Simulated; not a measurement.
# Se4Ga2W, HSE06: a self-consistent calculation at fixed positions

Program: an electronic-structure code (development build), plane waves with its own PAW datasets. The cell is a known structure type with other elements put in, at an estimated volume. It was generated, and needn't be a real material.

## Input

Lengths are in Å, energies in eV and positions fractional. Keys for the starting density, mixing and convergence are left out.

```yaml
crystal:
  lattice:
    - [0.0, 5.699786, 0.0]
    - [5.699786, 0.0, 0.0]
    - [2.849893, 2.849893, -5.29613]
  atoms:
    - { symbol: Se, position: [0.405, 0.405, 0.73] }
    - { symbol: Se, position: [0.595, 0.135, 0.27] }
    - { symbol: Se, position: [0.865, 0.865, 0.73] }
    - { symbol: Se, position: [0.135, 0.595, 0.27] }
    - { symbol: Ga, position: [0.75, 0.25, 0.5] }
    - { symbol: Ga, position: [0.5, 0.5, 0.0] }
    - { symbol: W, position: [0.0, 0.0, 0.0] }
kpoints:
  mp_grid: { grid: [2, 2, 2], shift: [0, 0, 0] }
magnetization:
  spin_polarized: false
scf:
  occupations: { method: fermi_dirac, width: 0.0234 }
hamiltonian:
  pseudopotentials: { kind: paw }
  xc: hse06
basis:
  ecutwfc: 420
```

## Result

The hybrid ran on the mesh above. Its free energy and density were then corrected to a 4×4×4 mesh, by adding the change that a PBE run showed between the two meshes.

- Free energy: -39834.6358 eV per cell, -5690.6623 eV per atom (its zero depends on the PAW datasets)
- Valence electrons: 104
- k-points at the start of the run: 4
- Spin: not polarised

Electrons near each atom are the smooth valence density's integral over a sphere (radii in Å: Se 1.40, Ga 1.40, W 1.40). The spheres may overlap, only waves up to 11 Å⁻¹ are summed, and the values aren't ionic charges.

| Atom | Electrons |
|---|---|
| Se 1 | 15.20 |
| Se 2 | 15.20 |
| Se 3 | 15.20 |
| Se 4 | 15.20 |
| Ga 5 | 12.30 |
| Ga 6 | 12.38 |
| W 7 | 12.23 |

Long-wave Fourier components of the smooth valence density, as its integral over the cell times exp(-iG·r), in electrons:

| h k l | d, Å | Re | Im |
|---|---|---|---|
| 0 0 1 | 5.296 | 4.11 | 0.00 |
| 0 1 0 | 5.019 | -4.78 | -11.0 |
| 0 1 1 | 5.019 | -4.78 | 11.0 |
| 1 0 0 | 5.019 | -4.78 | 11.0 |
| 1 0 1 | 5.019 | -4.78 | -11.0 |
| 1 1 1 | 4.030 | 10.2 | 0.00 |
| 1 -1 0 | 4.030 | 10.2 | 0.00 |
| 1 1 0 | 3.207 | 26.5 | 44.5 |
| 1 1 2 | 3.207 | 26.5 | -44.5 |
| 1 -1 1 | 3.207 | 26.5 | 44.5 |
| 1 -1 -1 | 3.207 | 26.5 | -44.5 |
| 0 1 2 | 3.002 | 2.83 | -8.89 |
| 0 1 -1 | 3.002 | 2.83 | 8.89 |
| 1 0 2 | 3.002 | 2.83 | 8.89 |

This state isn't known to be the ground state.
